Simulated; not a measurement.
# C4O4, a composed functional: a self-consistent calculation at fixed positions

Program: an electronic-structure code (development build), plane waves with its own PAW datasets. The cell is strained, with displaced atoms. It was generated, and needn't be a real material.

## Input

Lengths are in Å, energies in eV and positions fractional. Keys for the starting density, mixing and convergence are left out.

```yaml
crystal:
  lattice:
    - [5.73293709, 0.01522458, 0.03147366]
    - [0.01522458, 5.72110589, -0.02004876]
    - [0.03147366, -0.02004876, 5.73218439]
  atoms:
    - { symbol: C, position: [0.95726421, 0.95453018, 0.95227262] }
    - { symbol: C, position: [0.54182642, 0.03079005, 0.46358427] }
    - { symbol: C, position: [0.46837311, 0.53922688, 0.04222141] }
    - { symbol: C, position: [0.03722905, 0.46840014, 0.54363082] }
    - { symbol: O, position: [0.070229, 0.05623328, 0.0650902] }
    - { symbol: O, position: [0.43082063, 0.93092403, 0.5449209] }
    - { symbol: O, position: [0.56694815, 0.4339839, 0.93297009] }
    - { symbol: O, position: [0.92937104, 0.56235091, 0.43778628] }
kpoints:
  mp_grid: { grid: [2, 2, 2], shift: [0, 0, 0] }
magnetization:
  spin_polarized: false
scf:
  occupations: { method: fermi_dirac }
hamiltonian:
  pseudopotentials: { kind: paw }
  xc: { preset: r2scan0, exx: 0.144 }
basis:
  ecutwfc: 500
```

## Result

The hybrid ran on the mesh above. Its free energy and density were then corrected to a 3×3×3 mesh, by adding the change that an r2SCAN run showed between the two meshes.

- Free energy: -3268.7829 eV per cell, -408.5979 eV per atom (its zero depends on the PAW datasets)
- Valence electrons: 40
- k-points at the start of the run: 8
- Spin: not polarised

Electrons near each atom are the smooth valence density's integral over a sphere (radii in Å: C 1.06, O 0.95). The spheres may overlap, only waves up to 11 Å⁻¹ are summed, and the values aren't ionic charges.

| Atom | Electrons |
|---|---|
| C 1 | 4.98 |
| C 2 | 5.70 |
| C 3 | 5.35 |
| C 4 | 5.38 |
| O 5 | 6.11 |
| O 6 | 6.36 |
| O 7 | 6.24 |
| O 8 | 6.25 |

Long-wave Fourier components of the smooth valence density, as its integral over the cell times exp(-iG·r), in electrons:

| h k l | d, Å | Re | Im |
|---|---|---|---|
| 1 0 0 | 5.733 | -0.12 | 0.27 |
| 0 0 1 | 5.732 | -0.41 | -0.26 |
| 0 1 0 | 5.721 | 0.00 | 0.72 |
| 1 0 1 | 4.076 | -0.19 | -3.61 |
| 0 1 -1 | 4.064 | -0.36 | -3.97 |
| 1 1 0 | 4.060 | 0.13 | -4.82 |
| 1 -1 0 | 4.039 | -0.09 | -5.12 |
| 0 1 1 | 4.035 | 0.18 | -5.17 |
| 1 0 -1 | 4.031 | 0.40 | 3.60 |
| 1 -1 1 | 3.321 | 23.1 | -0.96 |
| 1 1 1 | 3.318 | 22.3 | 1.64 |
| 1 1 -1 | 3.309 | 23.5 | -0.70 |
| 1 -1 -1 | 3.282 | 22.9 | -0.06 |
| 2 0 0 | 2.866 | 18.0 | -0.04 |

This state isn't known to be the ground state.
